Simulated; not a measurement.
# In3Tb3Au3, r2SCAN +U: a self-consistent calculation at fixed positions

Program: an electronic-structure code (development build), plane waves with its own PAW datasets. The cell is strained, with displaced atoms. It was generated, and needn't be a real material.

## Input

Lengths are in Å, energies in eV and positions fractional. Keys for the starting density, mixing and convergence are left out.

```yaml
crystal:
  lattice:
    - [3.84362, 6.657151, -0.000542]
    - [-3.845081, 6.657995, -0.000293]
    - [-0.000128, -0.000248, 3.949815]
  atoms:
    - { symbol: In, position: [0.274727, 0.799475, 0.012631] }
    - { symbol: In, position: [0.767978, 0.98151, 0.978209] }
    - { symbol: In, position: [0.975824, 0.262925, 0.017342] }
    - { symbol: Tb, position: [0.645981, 0.394532, 0.40834] }
    - { symbol: Tb, position: [0.381908, 0.027556, 0.510034] }
    - { symbol: Tb, position: [0.999956, 0.601658, 0.521207] }
    - { symbol: Au, position: [0.037851, 0.971082, 0.440644] }
    - { symbol: Au, position: [0.316191, 0.387722, 0.007642] }
    - { symbol: Au, position: [0.683175, 0.714724, 0.023368] }
kpoints:
  mp_grid: { grid: [3, 3, 5], shift: [0.0, 0.0, 0.5] }
magnetization:
  spin_polarized: false
scf:
  occupations: { method: fermi_dirac }
hamiltonian:
  pseudopotentials: { kind: paw }
  xc: r2scan
  hubbard:
    projectors: all-electron-ortho-atomic
    sites: [{ species: Tb, l: f, u_eff: 2.42 }]
basis:
  ecutwfc: 500
```

## Result

- Free energy: -86182.7572 eV per cell, -9575.8619 eV per atom (its zero depends on the PAW datasets)
- Energy extrapolated to zero smearing: -86182.5822 eV per cell
- Valence electrons: 153
- k-points at the start of the run: 23
- Spin: not polarised

Electrons near each atom are the smooth valence density's integral over a sphere (radii in Å: In 1.40, Tb 1.40, Au 1.40). The spheres may overlap, only waves up to 11 Å⁻¹ are summed, and the values aren't ionic charges.

| Atom | Electrons |
|---|---|
| In 1 | 11.82 |
| In 2 | 11.70 |
| In 3 | 11.71 |
| Tb 4 | 16.79 |
| Tb 5 | 16.78 |
| Tb 6 | 16.81 |
| Au 7 | 18.27 |
| Au 8 | 17.91 |
| Au 9 | 18.12 |

Eigenvalues of the Hubbard occupation matrices (for one spin):

- Tb 4 4f: 0.03 0.04 0.10 1.00 1.00 1.00 1.00
- Tb 5 4f: 0.04 0.04 0.07 1.00 1.00 1.00 1.00
- Tb 6 4f: 0.04 0.04 0.07 1.00 1.00 1.00 1.00

Long-wave Fourier components of the smooth valence density, as the integral over the cell of the density times exp(-iG·r), in electrons:

| h k l | d, Å | Re | Im |
|---|---|---|---|
| 0 1 0 | 6.659 | 3.78 | 6.29 |
| 1 0 0 | 6.658 | 7.79 | -0.28 |
| 1 1 0 | 6.658 | -1.90 | -3.18 |
| 0 0 1 | 3.950 | 3.85 | -13.3 |
| 1 -1 0 | 3.844 | 10.8 | -12.9 |
| 1 2 0 | 3.844 | 11.5 | -23.1 |
| 2 1 0 | 3.844 | 14.5 | 5.72 |
| 0 1 -1 | 3.397 | -5.33 | 1.55 |
| 1 0 -1 | 3.397 | -15.6 | 3.07 |
| 1 1 -1 | 3.397 | -2.15 | 16.0 |
| 0 1 1 | 3.397 | -11.7 | 5.79 |
| 1 0 1 | 3.397 | -6.79 | 5.07 |
| 1 1 1 | 3.397 | -13.1 | -8.68 |
| 0 2 0 | 3.329 | 13.8 | 15.7 |

This state isn't known to be the ground state. Spin polarisation was switched off, and a magnetic state may lie much lower.
